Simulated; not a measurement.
# Mg2W2O8, a composed functional: a self-consistent calculation at fixed positions

Program: an electronic-structure code (development build), plane waves with its own PAW datasets. The cell is a known structure type with other elements put in, at an estimated volume. It was generated, and needn't be a real material.

## Input

Lengths are in Å, energies in eV and positions fractional. Keys for the starting density, mixing and convergence are left out.

```yaml
crystal:
  lattice:
    - [4.823739, 0.0, 0.0]
    - [0.0, 5.816022, 0.0]
    - [0.0, 0.0, 5.050139]
  atoms:
    - { symbol: Mg, position: [0.5, 0.6744, 0.25] }
    - { symbol: Mg, position: [0.5, 0.3256, 0.75] }
    - { symbol: W, position: [0.0, 0.1799, 0.25] }
    - { symbol: W, position: [0.0, 0.8201, 0.75] }
    - { symbol: O, position: [0.2159, 0.105, 0.566] }
    - { symbol: O, position: [0.7841, 0.105, 0.934] }
    - { symbol: O, position: [0.7841, 0.895, 0.434] }
    - { symbol: O, position: [0.2159, 0.895, 0.066] }
    - { symbol: O, position: [0.2538, 0.3744, 0.1096] }
    - { symbol: O, position: [0.7462, 0.3744, 0.3904] }
    - { symbol: O, position: [0.7462, 0.6256, 0.8904] }
    - { symbol: O, position: [0.2538, 0.6256, 0.6096] }
kpoints:
  mp_grid: { grid: [4, 3, 4], shift: [0.0, 0.5, 0.0] }
magnetization:
  spin_polarized: false
scf:
  occupations: { method: fermi_dirac }
  lower_state_search: "off"
hamiltonian:
  pseudopotentials: { kind: paw }
  xc: { exchange: r2scan, correlation: pbe }
basis:
  ecutwfc: 500
```

## Result

- Free energy: -29202.9731 eV per cell, -2433.5811 eV per atom (its zero depends on the PAW datasets)
- Energy extrapolated to zero smearing: -29202.9731 eV per cell
- Valence electrons: 96
- k-points at the start of the run: 20
- Spin: not polarised

Electrons near each atom are the smooth valence density's integral over a sphere (radii in Å: Mg 1.40, W 1.40, O 0.95). The spheres may overlap, only waves up to 11 Å⁻¹ are summed, and the values aren't ionic charges.

| Atom | Electrons |
|---|---|
| Mg 1 | 9.16 |
| Mg 2 | 9.16 |
| W 3 | 13.25 |
| W 4 | 13.25 |
| O 5 | 5.80 |
| O 6 | 5.80 |
| O 7 | 5.80 |
| O 8 | 5.80 |
| O 9 | 5.81 |
| O 10 | 5.81 |
| O 11 | 5.81 |
| O 12 | 5.81 |

Long-wave Fourier components of the smooth valence density, as its integral over the cell times exp(-iG·r), in electrons:

| h k l | d, Å | Re | Im |
|---|---|---|---|
| 0 1 0 | 5.816 | 3.54 | 0.00 |
| 1 0 0 | 4.824 | 7.96 | 0.00 |
| 0 1 1 | 3.813 | -6.29 | 0.00 |
| 0 1 -1 | 3.813 | 6.29 | 0.00 |
| 1 1 0 | 3.713 | 17.9 | 0.00 |
| 1 -1 0 | 3.713 | 17.9 | 0.00 |
| 1 1 1 | 2.991 | -24.0 | 0.00 |
| 1 1 -1 | 2.991 | 24.1 | 0.00 |
| 1 -1 1 | 2.991 | 24.0 | 0.00 |
| 1 -1 -1 | 2.991 | -24.1 | 0.00 |
| 0 2 0 | 2.908 | -12.7 | 0.00 |
| 0 0 2 | 2.525 | -10.8 | 0.00 |
| 0 2 1 | 2.520 | -3.24 | 0.00 |
| 0 2 -1 | 2.520 | 3.24 | 0.00 |

This state isn't known to be the ground state.
